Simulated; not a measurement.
# Eu2O2I2, PBE: a self-consistent calculation at fixed positions

Program: an electronic-structure code (development build), plane waves with its own PAW datasets. The cell is strained, with displaced atoms. It was generated, and needn't be a real material.

## Input

Lengths are in Å, energies in eV and positions fractional. Keys for the starting density, mixing and convergence are left out.

```yaml
crystal:
  lattice:
    - [4.004427, -0.000811, -0.017678]
    - [-0.000811, 3.953569, 0.029945]
    - [-0.040669, 0.06889, 8.854787]
  atoms:
    - { symbol: Eu, position: [0.997199, 0.497224, 0.122288] }
    - { symbol: Eu, position: [0.496292, 0.010437, 0.875524] }
    - { symbol: O, position: [0.996935, 0.996978, 0.999357] }
    - { symbol: O, position: [0.500094, 0.502227, 0.000778] }
    - { symbol: I, position: [0.008178, 0.502937, 0.672128] }
    - { symbol: I, position: [0.491997, 0.001862, 0.322863] }
kpoints:
  mp_grid: { grid: [5, 5, 2], shift: [0.0, 0.5, 0.5] }
magnetization:
  spin_polarized: false
scf:
  occupations: { method: fermi_dirac }
  lower_state_search: "off"
hamiltonian:
  pseudopotentials: { kind: paw }
  xc: pbe
basis:
  ecutwfc: 420
```

## Result

- Free energy: -33690.5479 eV per cell, -5615.0913 eV per atom (its zero depends on the PAW datasets)
- Energy extrapolated to zero smearing: -33689.8057 eV per cell
- Valence electrons: 80
- k-points at the start of the run: 25
- Spin: not polarised

Electrons near each atom are the smooth valence density's integral over a sphere (radii in Å: Eu 1.40, O 0.95, I 1.40). The spheres may overlap, only waves up to 11 Å⁻¹ are summed, and the values aren't ionic charges.

| Atom | Electrons |
|---|---|
| Eu 1 | 14.88 |
| Eu 2 | 14.86 |
| O 3 | 5.72 |
| O 4 | 5.72 |
| I 5 | 15.14 |
| I 6 | 15.14 |

Long-wave Fourier components of the smooth valence density, as its integral over the cell times exp(-iG·r), in electrons:

| h k l | d, Å | Re | Im |
|---|---|---|---|
| 0 0 1 | 8.854 | 19.5 | -0.08 |
| 0 0 2 | 4.427 | -4.06 | -0.49 |
| 1 0 0 | 4.004 | 0.00 | -1.24 |
| 0 1 0 | 3.953 | -0.02 | -0.73 |
| 1 0 -1 | 3.661 | -0.55 | -4.79 |
| 1 0 1 | 3.636 | 0.10 | 5.97 |
| 0 1 1 | 3.631 | 0.27 | -5.84 |
| 0 1 -1 | 3.589 | 0.14 | 4.74 |
| 1 0 -2 | 2.983 | 0.41 | 36.1 |
| 0 1 2 | 2.971 | -0.07 | 35.5 |
| 1 0 2 | 2.956 | 1.13 | -34.4 |
| 0 0 3 | 2.951 | 15.6 | 0.65 |
| 0 1 -2 | 2.926 | -1.46 | -34.8 |
| 1 -1 0 | 2.814 | -28.4 | -1.02 |

This state isn't known to be the ground state.
